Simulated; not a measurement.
# Al4Zr2In6Tl2, r2SCAN: a self-consistent calculation at fixed positions

Program: an electronic-structure code (development build), plane waves with its own PAW datasets. The cell is a stack of two films. It was generated, and needn't be a real material.

## Input

Lengths are in Å, energies in eV and positions fractional. Keys for the starting density, mixing and convergence are left out.

```yaml
crystal:
  lattice:
    - [4.990433, -0.00064, -0.001311]
    - [-0.00064, 4.989042, 0.001797]
    - [-0.0034, 0.00466, 12.943035]
  atoms:
    - { symbol: Al, position: [0.637286, 0.70838, 0.261841] }
    - { symbol: Al, position: [0.379391, 0.996504, 0.116813] }
    - { symbol: Al, position: [0.400256, 0.460741, 0.117429] }
    - { symbol: Al, position: [0.204898, 0.741917, 0.280532] }
    - { symbol: Zr, position: [0.88267, 0.24637, 0.194082] }
    - { symbol: Zr, position: [0.933526, 0.718007, 0.041499] }
    - { symbol: In, position: [0.158028, 0.346499, 0.402829] }
    - { symbol: In, position: [0.196699, 0.376068, 0.713102] }
    - { symbol: In, position: [0.214741, 0.888603, 0.574201] }
    - { symbol: In, position: [0.116857, 0.923524, 0.885298] }
    - { symbol: In, position: [0.67236, 0.898909, 0.408065] }
    - { symbol: In, position: [0.722135, 0.896662, 0.734896] }
    - { symbol: Tl, position: [0.676163, 0.400035, 0.568889] }
    - { symbol: Tl, position: [0.661731, 0.380673, 0.882155] }
kpoints:
  mp_grid: { grid: [4, 4, 2], shift: [0.0, 0.0, 0.5] }
magnetization:
  spin_polarized: false
scf:
  occupations: { method: cold, width: 0.2214 }
  lower_state_search: "off"
hamiltonian:
  pseudopotentials: { kind: paw }
  xc: r2scan
basis:
  ecutwfc: 500
```

## Result

- Free energy: -67134.3833 eV per cell, -4795.3131 eV per atom (its zero depends on the PAW datasets)
- Energy extrapolated to zero smearing: -67134.3869 eV per cell
- Valence electrons: 140
- k-points at the start of the run: 16
- Spin: not polarised

Electrons near each atom are the smooth valence density's integral over a sphere (radii in Å: Al 1.40, Zr 1.40, In 1.40, Tl 1.40). The spheres may overlap, only waves up to 11 Å⁻¹ are summed, and the values aren't ionic charges.

| Atom | Electrons |
|---|---|
| Al 1 | 2.89 |
| Al 2 | 2.34 |
| Al 3 | 2.42 |
| Al 4 | 2.38 |
| Zr 5 | 10.04 |
| Zr 6 | 10.16 |
| In 7 | 11.48 |
| In 8 | 11.42 |
| In 9 | 11.40 |
| In 10 | 11.64 |
| In 11 | 11.68 |
| In 12 | 11.44 |
| Tl 13 | 11.32 |
| Tl 14 | 11.32 |

Long-wave Fourier components of the smooth valence density, as its integral over the cell times exp(-iG·r), in electrons:

| h k l | d, Å | Re | Im |
|---|---|---|---|
| 0 0 1 | 12.943 | -10.3 | 15.3 |
| 0 0 2 | 6.471 | 0.95 | 3.73 |
| 1 0 0 | 4.990 | 14.2 | 8.57 |
| 0 1 0 | 4.989 | 2.81 | -1.88 |
| 1 0 -1 | 4.657 | 6.99 | 11.0 |
| 0 1 1 | 4.656 | -3.85 | 7.24 |
| 1 0 1 | 4.655 | 14.6 | 2.40 |
| 0 1 -1 | 4.654 | 1.89 | 3.51 |
| 0 0 3 | 4.314 | -4.27 | -3.14 |
| 1 0 -2 | 3.953 | 1.35 | 0.01 |
| 0 1 2 | 3.953 | -0.39 | 15.7 |
| 1 0 2 | 3.951 | -1.16 | -4.30 |
| 0 1 -2 | 3.950 | -1.86 | 4.83 |
| 1 -1 0 | 3.529 | 5.33 | -1.40 |

This state isn't known to be the ground state.
